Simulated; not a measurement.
# Pd4Lu4Re2, PBE: a self-consistent calculation at fixed positions

Program: an electronic-structure code (development build), plane waves with its own PAW datasets. The cell is a known structure type with other elements put in, at an estimated volume. It was generated, and needn't be a real material.

## Input

Lengths are in Å, energies in eV and positions fractional. Keys for the starting density, mixing and convergence are left out.

```yaml
crystal:
  lattice:
    - [7.33129, 0.0, 0.0]
    - [0.0, 7.33129, 0.0]
    - [0.0, 0.0, 3.39252]
  atoms:
    - { symbol: Pd, position: [0.3717, 0.8717, 0.0] }
    - { symbol: Pd, position: [0.1283, 0.3717, 0.0] }
    - { symbol: Pd, position: [0.6283, 0.1283, 0.0] }
    - { symbol: Pd, position: [0.8717, 0.6283, 0.0] }
    - { symbol: Lu, position: [0.1684, 0.6684, 0.5] }
    - { symbol: Lu, position: [0.3316, 0.1684, 0.5] }
    - { symbol: Lu, position: [0.8316, 0.3316, 0.5] }
    - { symbol: Lu, position: [0.6684, 0.8316, 0.5] }
    - { symbol: Re, position: [0.0, 0.0, 0.0] }
    - { symbol: Re, position: [0.5, 0.5, 0.0] }
kpoints:
  mp_grid: { grid: [3, 3, 5], shift: [0.5, 0.5, 0.0] }
magnetization:
  spin_polarized: false
scf:
  occupations: { method: fermi_dirac }
  lower_state_search: "off"
hamiltonian:
  pseudopotentials: { kind: paw }
  xc: pbe
basis:
  ecutwfc: 420
```

## Result

- Free energy: -108559.0532 eV per cell, -10855.9053 eV per atom (its zero depends on the PAW datasets)
- Energy extrapolated to zero smearing: -108558.9157 eV per cell
- Valence electrons: 202
- k-points at the start of the run: 9
- Spin: not polarised

Electrons near each atom are the smooth valence density's integral over a sphere (radii in Å: Pd 1.40, Lu 1.40, Re 1.40). The spheres may overlap, only waves up to 11 Å⁻¹ are summed, and the values aren't ionic charges.

| Atom | Electrons |
|---|---|
| Pd 1 | 17.63 |
| Pd 2 | 17.63 |
| Pd 3 | 17.63 |
| Pd 4 | 17.63 |
| Lu 5 | 23.11 |
| Lu 6 | 23.11 |
| Lu 7 | 23.11 |
| Lu 8 | 23.11 |
| Re 9 | 13.35 |
| Re 10 | 13.35 |

Long-wave Fourier components of the smooth valence density, as its integral over the cell times exp(-iG·r), in electrons:

| h k l | d, Å | Re | Im |
|---|---|---|---|
| 1 1 0 | 5.184 | -26.0 | 0.00 |
| 1 -1 0 | 5.184 | -26.0 | 0.00 |
| 0 2 0 | 3.666 | -22.0 | 0.00 |
| 2 0 0 | 3.666 | -22.0 | 0.00 |
| 0 0 1 | 3.393 | -4.06 | 0.00 |
| 1 2 0 | 3.279 | -18.0 | 0.00 |
| 1 -2 0 | 3.279 | 18.0 | 0.00 |
| 2 1 0 | 3.279 | 18.0 | 0.00 |
| 2 -1 0 | 3.279 | -18.0 | 0.00 |
| 1 1 1 | 2.839 | 9.96 | 0.00 |
| 1 1 -1 | 2.839 | 9.96 | 0.00 |
| 1 -1 1 | 2.839 | 9.96 | 0.00 |
| 1 -1 -1 | 2.839 | 9.96 | 0.00 |
| 2 2 0 | 2.592 | 30.5 | 0.00 |

This state isn't known to be the ground state.
